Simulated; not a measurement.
# K2CuO2, PBE0: a self-consistent calculation at fixed positions

Program: an electronic-structure code (development build), plane waves with its own PAW datasets. The cell is a known structure type with other elements put in, at an estimated volume. It was generated, and needn't be a real material.

## Input

Lengths are in Å, energies in eV and positions fractional. Keys for the starting density, mixing and convergence are left out.

```yaml
crystal:
  lattice:
    - [0.0, 4.019762, 0.0]
    - [4.019762, 0.0, 0.0]
    - [2.009881, 2.009881, -6.527943]
  atoms:
    - { symbol: K, position: [0.6574, 0.6574, 0.6852], spin: 0.0 }
    - { symbol: K, position: [0.3426, 0.3426, 0.3148], spin: 0.0 }
    - { symbol: Cu, position: [0.0, 0.0, 0.0], spin: 1.0 }
    - { symbol: O, position: [0.8686, 0.8686, 0.2628], spin: 0.0 }
    - { symbol: O, position: [0.1314, 0.1314, 0.7372], spin: 0.0 }
kpoints:
  mp_grid: { grid: [3, 3, 2], shift: [0, 0, 0] }
magnetization:
  spin_polarized: true
scf:
  occupations: { method: gaussian, width: 0.0231 }
hamiltonian:
  pseudopotentials: { kind: paw }
  xc: pbe0
basis:
  ecutwfc: 420
```

## Result

The hybrid ran on the mesh above. Its free energy and density were then corrected to a 5×5×3 mesh, by adding the change that a PBE run showed between the two meshes.

- Free energy: -10836.5714 eV per cell, -2167.3143 eV per atom (its zero depends on the PAW datasets)
- Valence electrons: 49
- k-points at the start of the run: 8
- Spin: collinear
- Total spin moment of the cell: about 1.0 μB

Electrons near each atom are the smooth valence density's integral over a sphere (radii in Å: K 1.40, Cu 1.40, O 0.95). The spheres may overlap, only waves up to 11 Å⁻¹ are summed, and the values aren't ionic charges. The spin moments are the program's own, from other spheres that don't overlap.

| Atom | Electrons | Spin moment, μB |
|---|---|---|
| K 1 | 7.85 | 0.00 |
| K 2 | 7.85 | 0.00 |
| Cu 3 | 19.59 | 0.49 |
| O 4 | 5.64 | 0.24 |
| O 5 | 5.64 | 0.24 |

Long-wave Fourier components of the smooth valence density, as its integral over the cell times exp(-iG·r), in electrons:

| h k l | d, Å | Re | Im |
|---|---|---|---|
| 0 0 1 | 6.528 | 10.7 | 0.00 |
| 0 1 0 | 3.842 | 16.2 | 0.00 |
| 0 1 1 | 3.842 | 16.2 | 0.00 |
| 1 0 0 | 3.842 | 16.2 | 0.00 |
| 1 0 1 | 3.842 | 16.2 | 0.00 |
| 0 0 2 | 3.264 | -2.16 | 0.00 |
| 0 1 2 | 2.953 | 17.1 | 0.00 |
| 0 1 -1 | 2.953 | 17.1 | 0.00 |
| 1 0 2 | 2.953 | 17.1 | 0.00 |
| 1 0 -1 | 2.953 | 17.1 | 0.00 |
| 1 1 1 | 2.842 | 32.3 | 0.00 |
| 1 -1 0 | 2.842 | 32.5 | 0.00 |
| 1 1 0 | 2.606 | 9.27 | 0.00 |
| 1 1 2 | 2.606 | 9.27 | 0.00 |

This state isn't known to be the ground state.
